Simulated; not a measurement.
# S8Mo6Tb, a composed functional: a self-consistent calculation at fixed positions

Program: an electronic-structure code (development build), plane waves with its own PAW datasets. The cell is a known structure type with other elements put in, at an estimated volume. It was generated, and needn't be a real material.

## Input

Lengths are in Å, energies in eV and positions fractional. Keys for the starting density, mixing and convergence are left out.

```yaml
crystal:
  lattice:
    - [6.451531, 0.0, 0.0]
    - [0.070482, 6.451144, 0.0]
    - [0.070482, 0.069718, 6.450767]
  atoms:
    - { symbol: S, position: [0.2397, 0.2397, 0.2397] }
    - { symbol: S, position: [0.7603, 0.7603, 0.7603] }
    - { symbol: S, position: [0.3772, 0.1266, 0.7468] }
    - { symbol: S, position: [0.7468, 0.3772, 0.1266] }
    - { symbol: S, position: [0.1266, 0.7468, 0.3772] }
    - { symbol: S, position: [0.6228, 0.8734, 0.2532] }
    - { symbol: S, position: [0.2532, 0.6228, 0.8734] }
    - { symbol: S, position: [0.8734, 0.2532, 0.6228] }
    - { symbol: Mo, position: [0.225, 0.41815, 0.56046] }
    - { symbol: Mo, position: [0.56046, 0.225, 0.41815] }
    - { symbol: Mo, position: [0.41815, 0.56046, 0.225] }
    - { symbol: Mo, position: [0.775, 0.58185, 0.43954] }
    - { symbol: Mo, position: [0.43954, 0.775, 0.58185] }
    - { symbol: Mo, position: [0.58185, 0.43954, 0.775] }
    - { symbol: Tb, position: [0.0, 0.0, 0.0] }
kpoints:
  mp_grid: { grid: [3, 3, 3], shift: [0.0, 0.0, 0.0] }
magnetization:
  spin_polarized: false
scf:
  occupations: { method: fermi_dirac }
  lower_state_search: "off"
hamiltonian:
  pseudopotentials: { kind: paw }
  xc:
    exchange: { pbe: { weight: 1.0, kappa: 0.96, mu: 0.2389 } }
    correlation: lyp
basis:
  ecutwfc: 420
```

## Result

- Free energy: -47050.4964 eV per cell, -3136.6998 eV per atom (its zero depends on the PAW datasets)
- Energy extrapolated to zero smearing: -47050.2380 eV per cell
- Valence electrons: 151
- k-points at the start of the run: 6
- Spin: not polarised

Electrons near each atom are the smooth valence density's integral over a sphere (radii in Å: S 1.32, Mo 1.40, Tb 1.40). The spheres may overlap, only waves up to 11 Å⁻¹ are summed, and the values aren't ionic charges.

| Atom | Electrons |
|---|---|
| S 1 | 5.69 |
| S 2 | 5.69 |
| S 3 | 5.61 |
| S 4 | 5.61 |
| S 5 | 5.61 |
| S 6 | 5.61 |
| S 7 | 5.61 |
| S 8 | 5.61 |
| Mo 9 | 13.07 |
| Mo 10 | 13.07 |
| Mo 11 | 13.07 |
| Mo 12 | 13.07 |
| Mo 13 | 13.07 |
| Mo 14 | 13.07 |
| Tb 15 | 16.79 |

Long-wave Fourier components of the smooth valence density, as its integral over the cell times exp(-iG·r), in electrons:

| h k l | d, Å | Re | Im |
|---|---|---|---|
| 0 0 1 | 6.451 | -23.0 | 0.00 |
| 0 1 0 | 6.451 | -23.0 | 0.00 |
| 1 0 0 | 6.451 | -23.0 | 0.00 |
| 0 1 1 | 4.586 | 22.5 | 0.00 |
| 1 0 1 | 4.586 | 22.5 | 0.00 |
| 1 1 0 | 4.586 | 22.5 | 0.00 |
| 1 -1 0 | 4.537 | 21.3 | 0.00 |
| 0 1 -1 | 4.537 | 21.3 | 0.00 |
| 1 0 -1 | 4.537 | 21.3 | 0.00 |
| 1 1 1 | 3.765 | 27.8 | 0.00 |
| 1 1 -1 | 3.711 | 17.9 | 0.00 |
| 1 -1 1 | 3.711 | 17.9 | 0.00 |
| 1 -1 -1 | 3.711 | 17.9 | 0.00 |
| 0 0 2 | 3.225 | 5.29 | 0.00 |

A later search on this cell and these settings reached a state 2.9 meV per atom lower, so the state above isn't the ground state.
